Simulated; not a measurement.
# Cu2Ga2S4, PBE: a self-consistent calculation at fixed positions

Program: an electronic-structure code (development build), plane waves with its own PAW datasets. The cell is strained, with displaced atoms. It was generated, and needn't be a real material.

## Input

Lengths are in Å, energies in eV and positions fractional. Keys for the starting density, mixing and convergence are left out.

```yaml
crystal:
  lattice:
    - [0.013785, 5.299798, 0.049654]
    - [5.510682, 0.013785, 0.15975]
    - [2.605797, 2.608167, -5.067663]
  atoms:
    - { symbol: Cu, position: [0.026268, 0.958539, 0.033981] }
    - { symbol: Cu, position: [0.763383, 0.216766, 0.486588] }
    - { symbol: Ga, position: [0.50083, 0.538612, 0.968968] }
    - { symbol: Ga, position: [0.260931, 0.736513, 0.51435] }
    - { symbol: S, position: [0.380272, 0.417313, 0.744644] }
    - { symbol: S, position: [0.618669, 0.127375, 0.260843] }
    - { symbol: S, position: [0.837215, 0.804523, 0.78138] }
    - { symbol: S, position: [0.109061, 0.609712, 0.304795] }
kpoints:
  mp_grid: { grid: [4, 4, 4], shift: [0.5, 0.5, 0.5] }
magnetization:
  spin_polarized: false
scf:
  occupations: { method: fermi_dirac }
  lower_state_search: "off"
hamiltonian:
  pseudopotentials: { kind: paw }
  xc: pbe
basis:
  ecutwfc: 420
```

## Result

- Free energy: -24426.3870 eV per cell, -3053.2984 eV per atom (its zero depends on the PAW datasets)
- Energy extrapolated to zero smearing: -24426.3870 eV per cell
- Valence electrons: 88
- k-points at the start of the run: 32
- Spin: not polarised

Electrons near each atom are the smooth valence density's integral over a sphere (radii in Å: Cu 1.40, Ga 1.40, S 1.32). The spheres may overlap, only waves up to 11 Å⁻¹ are summed, and the values aren't ionic charges.

| Atom | Electrons |
|---|---|
| Cu 1 | 18.47 |
| Cu 2 | 18.72 |
| Ga 3 | 12.83 |
| Ga 4 | 12.68 |
| S 5 | 5.69 |
| S 6 | 5.53 |
| S 7 | 5.76 |
| S 8 | 5.59 |

Long-wave Fourier components of the smooth valence density, as the integral over the cell of the density times exp(-iG·r), in electrons:

| h k l | d, Å | Re | Im |
|---|---|---|---|
| 0 0 1 | 5.165 | -1.59 | -1.79 |
| 0 1 0 | 4.981 | 5.66 | 2.99 |
| 1 0 0 | 4.751 | 5.69 | 4.25 |
| 0 1 1 | 4.742 | 0.01 | 4.51 |
| 1 0 1 | 4.680 | 6.07 | -13.8 |
| 1 1 1 | 3.825 | 0.75 | -6.46 |
| 1 -1 0 | 3.809 | -1.03 | 1.82 |
| 1 1 0 | 3.157 | 46.2 | 11.9 |
| 1 -1 1 | 3.107 | 44.9 | 0.46 |
| 1 -1 -1 | 3.026 | 47.8 | -19.2 |
| 0 1 -1 | 3.000 | 6.86 | 17.6 |
| 1 1 2 | 2.997 | 44.1 | -10.7 |
| 1 0 -1 | 2.912 | 3.16 | -1.37 |
| 1 0 2 | 2.863 | 1.05 | -4.71 |

This state isn't known to be the ground state.
